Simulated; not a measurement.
# CNH5, a composed functional: a self-consistent calculation at fixed positions

Program: an electronic-structure code (development build), plane waves with its own PAW datasets. The system is an isolated atom, molecule or cluster in a periodic box.

## Input

Lengths are in Å, energies in eV and positions fractional. Keys for the starting density, mixing and convergence are left out.

```yaml
crystal:
  lattice:
    - [13.863445, 0.0, 0.0]
    - [0.0, 13.172002, 0.0]
    - [0.0, 0.0, 13.097261]
  atoms:
    - { symbol: C, position: [0.478992513, 0.489172772, 0.47110933] }
    - { symbol: "N", position: [0.533190655, 0.500018167, 0.563345115] }
    - { symbol: H, position: [0.403733915, 0.479383206, 0.494809797] }
    - { symbol: H, position: [0.483504089, 0.555895686, 0.429607619] }
    - { symbol: H, position: [0.501868323, 0.424927286, 0.427352183] }
    - { symbol: H, position: [0.552910076, 0.575072714, 0.572647817] }
    - { symbol: H, position: [0.596266085, 0.458857516, 0.55251034] }
kpoints:
  mp_grid: { grid: [1, 1, 1], shift: [0, 0, 0] }
magnetization:
  spin_polarized: false
scf:
  occupations: { method: fermi_dirac, width: 0.0112 }
hamiltonian:
  pseudopotentials: { kind: paw }
  xc: { exchange: pbesol, correlation: pbesol, exx: { coeff: 0.101 } }
basis:
  ecutwfc: 420
```

## Result

- Free energy: -705.7434 eV per cell, -100.8205 eV per atom (its zero depends on the PAW datasets)
- Valence electrons: 14
- k-points at the start of the run: 1
- Spin: not polarised

Electrons near each atom are the smooth valence density's integral over a sphere (radii in Å: C 1.06, N 1.02, H 0.66). The spheres may overlap, only waves up to 11 Å⁻¹ are summed, and the values aren't ionic charges.

| Atom | Electrons |
|---|---|
| C 1 | 4.86 |
| N 2 | 5.48 |
| H 3 | 0.88 |
| H 4 | 0.96 |
| H 5 | 0.90 |
| H 6 | 0.94 |
| H 7 | 0.93 |

Long-wave Fourier components of the smooth valence density, as its integral over the cell times exp(-iG·r), in electrons:

| h k l | d, Å | Re | Im |
|---|---|---|---|
| 1 0 0 | 13.863 | -13.2 | 0.66 |
| 0 1 0 | 13.172 | -13.4 | -0.35 |
| 0 0 1 | 13.097 | -12.8 | 1.15 |
| 1 1 0 | 9.549 | 12.5 | -0.31 |
| 1 -1 0 | 9.549 | 12.7 | -0.93 |
| 1 0 1 | 9.521 | 11.2 | -1.56 |
| 1 0 -1 | 9.521 | 12.9 | 0.51 |
| 0 1 1 | 9.287 | 12.1 | -0.81 |
| 0 1 -1 | 9.287 | 12.4 | 1.48 |
| 1 1 1 | 7.716 | -10.5 | 1.22 |
| 1 1 -1 | 7.716 | -12.4 | -0.82 |
| 1 -1 1 | 7.716 | -11.0 | 1.85 |
| 1 -1 -1 | 7.716 | -12.2 | -0.26 |
| 2 0 0 | 6.932 | 11.0 | -1.21 |

This state isn't known to be the ground state.
